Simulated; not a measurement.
# Sb2Co2, a composed functional: a self-consistent calculation at fixed positions

Program: an electronic-structure code (development build), plane waves with its own PAW datasets. The cell is strained, with displaced atoms. It was generated, and needn't be a real material.

## Input

Lengths are in Å, energies in eV and positions fractional. Keys for the starting density, mixing and convergence are left out.

```yaml
crystal:
  lattice:
    - [3.803847, -0.024883, -0.030013]
    - [-1.923473, 3.268863, 0.039405]
    - [-0.039802, 0.037361, 4.89444]
  atoms:
    - { symbol: Sb, position: [0.350588, 0.704429, 0.275417], spin: 0.0 }
    - { symbol: Sb, position: [0.700325, 0.318716, 0.770544], spin: 0.0 }
    - { symbol: Co, position: [0.026073, 0.024963, 0.004478], spin: 3.0 }
    - { symbol: Co, position: [0.979945, 0.976524, 0.489425], spin: 3.0 }
kpoints:
  mp_grid: { grid: [6, 6, 4], shift: [0, 0, 0] }
magnetization:
  spin_polarized: true
scf:
  occupations: { method: fermi_dirac }
hamiltonian:
  pseudopotentials: { kind: paw }
  xc:
    exchange: hjs_pbesol
    correlation: pbesol
    exx: { coeff: 0.171, omega: 0.241 }
basis:
  ecutwfc: 420
```

## Result

- Free energy: -23046.0910 eV per cell, -5761.5227 eV per atom (its zero depends on the PAW datasets)
- Energy extrapolated to zero smearing: -23046.0706 eV per cell
- Valence electrons: 64
- k-points at the start of the run: 76
- Spin: collinear
- Total spin moment of the cell: about 1.2 μB

Electrons near each atom are the smooth valence density's integral over a sphere (radii in Å: Sb 1.40, Co 1.39). The spheres may overlap, only waves up to 11 Å⁻¹ are summed, and the values aren't ionic charges. The spin moments are the program's own, from other spheres that don't overlap.

| Atom | Electrons | Spin moment, μB |
|---|---|---|
| Sb 1 | 13.53 | -0.03 |
| Sb 2 | 13.48 | -0.04 |
| Co 3 | 17.42 | 0.74 |
| Co 4 | 17.49 | 0.68 |

Long-wave Fourier components of the smooth valence density, as the integral over the cell of the density times exp(-iG·r), in electrons:

| h k l | d, Å | Re | Im |
|---|---|---|---|
| 0 0 1 | 4.894 | -0.34 | -1.38 |
| 1 -1 0 | 3.303 | 13.7 | 0.76 |
| 1 0 0 | 3.266 | 17.7 | 0.90 |
| 0 1 0 | 3.256 | 19.5 | 0.37 |
| 1 -1 -1 | 2.765 | -11.9 | 0.64 |
| 0 1 1 | 2.730 | 15.1 | -8.14 |
| 1 0 -1 | 2.724 | 14.5 | -2.60 |
| 1 -1 1 | 2.711 | 11.8 | -3.75 |
| 1 0 1 | 2.709 | -13.7 | -0.33 |
| 0 1 -1 | 2.692 | -15.0 | -3.62 |
| 0 0 2 | 2.447 | 8.25 | 5.11 |
| 1 -1 -2 | 1.986 | 26.8 | 0.62 |
| 0 1 2 | 1.970 | 21.8 | -0.66 |
| 1 0 -2 | 1.964 | 23.7 | -0.42 |

This state isn't known to be the ground state.
